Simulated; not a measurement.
# Ba2As2Pt2, PBE: a self-consistent calculation at fixed positions

Program: an electronic-structure code (development build), plane waves with its own PAW datasets. The cell is a known structure type with other elements put in, then strained and with its atoms displaced. It was generated, and needn't be a real material.

## Input

Lengths are in Å, energies in eV and positions fractional. Keys for the starting density, mixing and convergence are left out.

```yaml
crystal:
  lattice:
    - [2.259325, 3.894967, 0.009651]
    - [-2.329954, 3.935744, -0.117255]
    - [0.249181, -0.121984, 8.743886]
  atoms:
    - { symbol: Ba, position: [0.952505, 0.062401, 0.003679] }
    - { symbol: Ba, position: [0.988777, 0.960706, 0.485753] }
    - { symbol: As, position: [0.354123, 0.347964, 0.234044] }
    - { symbol: As, position: [0.636246, 0.719969, 0.746196] }
    - { symbol: Pt, position: [0.441711, 0.266917, 0.742064] }
    - { symbol: Pt, position: [0.628717, 0.680422, 0.246349] }
kpoints:
  mp_grid: { grid: [5, 5, 2], shift: [0.0, 0.0, 0.5] }
magnetization:
  spin_polarized: false
scf:
  occupations: { method: fermi_dirac }
  lower_state_search: "off"
hamiltonian:
  pseudopotentials: { kind: paw }
  xc: pbe
basis:
  ecutwfc: 420
```

## Result

- Free energy: -46661.8599 eV per cell, -7776.9766 eV per atom (its zero depends on the PAW datasets)
- Energy extrapolated to zero smearing: -46661.7889 eV per cell
- Valence electrons: 86
- k-points at the start of the run: 25
- Spin: not polarised

Electrons near each atom are the smooth valence density's integral over a sphere (radii in Å: Ba 1.40, As 1.40, Pt 1.40). The spheres may overlap, only waves up to 11 Å⁻¹ are summed, and the values aren't ionic charges.

| Atom | Electrons |
|---|---|
| Ba 1 | 7.43 |
| Ba 2 | 7.42 |
| As 3 | 14.19 |
| As 4 | 14.32 |
| Pt 5 | 17.11 |
| Pt 6 | 17.01 |

Long-wave Fourier components of the smooth valence density, as its integral over the cell times exp(-iG·r), in electrons:

| h k l | d, Å | Re | Im |
|---|---|---|---|
| 0 0 1 | 8.731 | 0.67 | -0.93 |
| 0 0 2 | 4.366 | -40.8 | -4.30 |
| 0 1 0 | 3.984 | -6.22 | -0.03 |
| 1 0 0 | 3.927 | -26.4 | 6.28 |
| 1 1 0 | 3.914 | -9.00 | 3.57 |
| 0 1 -1 | 3.713 | -4.96 | -11.3 |
| 1 0 1 | 3.628 | -3.98 | -3.73 |
| 1 1 -1 | 3.608 | 4.48 | 1.34 |
| 0 1 1 | 3.543 | 2.99 | 4.73 |
| 1 0 -1 | 3.536 | 3.39 | 4.35 |
| 1 1 1 | 3.536 | -4.15 | -4.16 |
| 0 1 -2 | 3.038 | 22.0 | -3.40 |
| 1 0 2 | 2.970 | 35.1 | 0.78 |
| 1 1 -2 | 2.954 | 20.2 | -2.84 |

This state isn't known to be the ground state.
